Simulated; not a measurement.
# Nb2S2Hg, r2SCAN: a self-consistent calculation at fixed positions

Program: an electronic-structure code (development build), plane waves with its own PAW datasets. The cell is a known structure type with other elements put in, at an estimated volume. It was generated, and needn't be a real material.

## Input

Lengths are in Å, energies in eV and positions fractional. Keys for the starting density, mixing and convergence are left out.

```yaml
crystal:
  lattice:
    - [1.745092, 3.02258, 0.0]
    - [-1.745092, 3.02258, 0.0]
    - [0.0, -2.015053, 9.048818]
  atoms:
    - { symbol: Nb, position: [0.374, 0.374, 0.122] }
    - { symbol: Nb, position: [0.626, 0.626, 0.878] }
    - { symbol: S, position: [0.23, 0.23, 0.69] }
    - { symbol: S, position: [0.77, 0.77, 0.31] }
    - { symbol: Hg, position: [0.0, 0.0, 0.0] }
kpoints:
  mp_grid: { grid: [6, 6, 2], shift: [0.0, 0.0, 0.0] }
magnetization:
  spin_polarized: false
scf:
  occupations: { method: fermi_dirac, width: 0.0362 }
  lower_state_search: "off"
hamiltonian:
  pseudopotentials: { kind: paw }
  xc: r2scan
basis:
  ecutwfc: 500
```

## Result

- Free energy: -24758.6875 eV per cell, -4951.7375 eV per atom (its zero depends on the PAW datasets)
- Energy extrapolated to zero smearing: -24758.6849 eV per cell
- Valence electrons: 58
- k-points at the start of the run: 26
- Spin: not polarised

Electrons near each atom are the smooth valence density's integral over a sphere (radii in Å: Nb 1.40, S 1.32, Hg 1.40). The spheres may overlap, only waves up to 11 Å⁻¹ are summed, and the values aren't ionic charges.

| Atom | Electrons |
|---|---|
| Nb 1 | 12.18 |
| Nb 2 | 12.18 |
| S 3 | 5.24 |
| S 4 | 5.24 |
| Hg 5 | 20.42 |

Long-wave Fourier components of the smooth valence density, as its integral over the cell times exp(-iG·r), in electrons:

| h k l | d, Å | Re | Im |
|---|---|---|---|
| 0 0 1 | 9.049 | 31.9 | 0.00 |
| 0 0 2 | 4.524 | 10.7 | 0.00 |
| 0 0 3 | 3.016 | 8.23 | 0.00 |
| 0 1 0 | 3.004 | 3.49 | 0.00 |
| 1 0 0 | 3.004 | 3.49 | 0.00 |
| 1 1 -1 | 3.004 | 3.49 | 0.00 |
| 0 1 -1 | 2.950 | 7.09 | 0.00 |
| 1 0 -1 | 2.950 | 7.09 | 0.00 |
| 1 1 0 | 2.950 | 7.09 | 0.00 |
| 0 1 1 | 2.761 | 3.13 | 0.00 |
| 1 0 1 | 2.761 | 3.13 | 0.00 |
| 1 1 -2 | 2.761 | 3.13 | 0.00 |
| 0 1 -2 | 2.641 | 21.2 | 0.00 |
| 1 0 -2 | 2.641 | 21.2 | 0.00 |

This state isn't known to be the ground state.
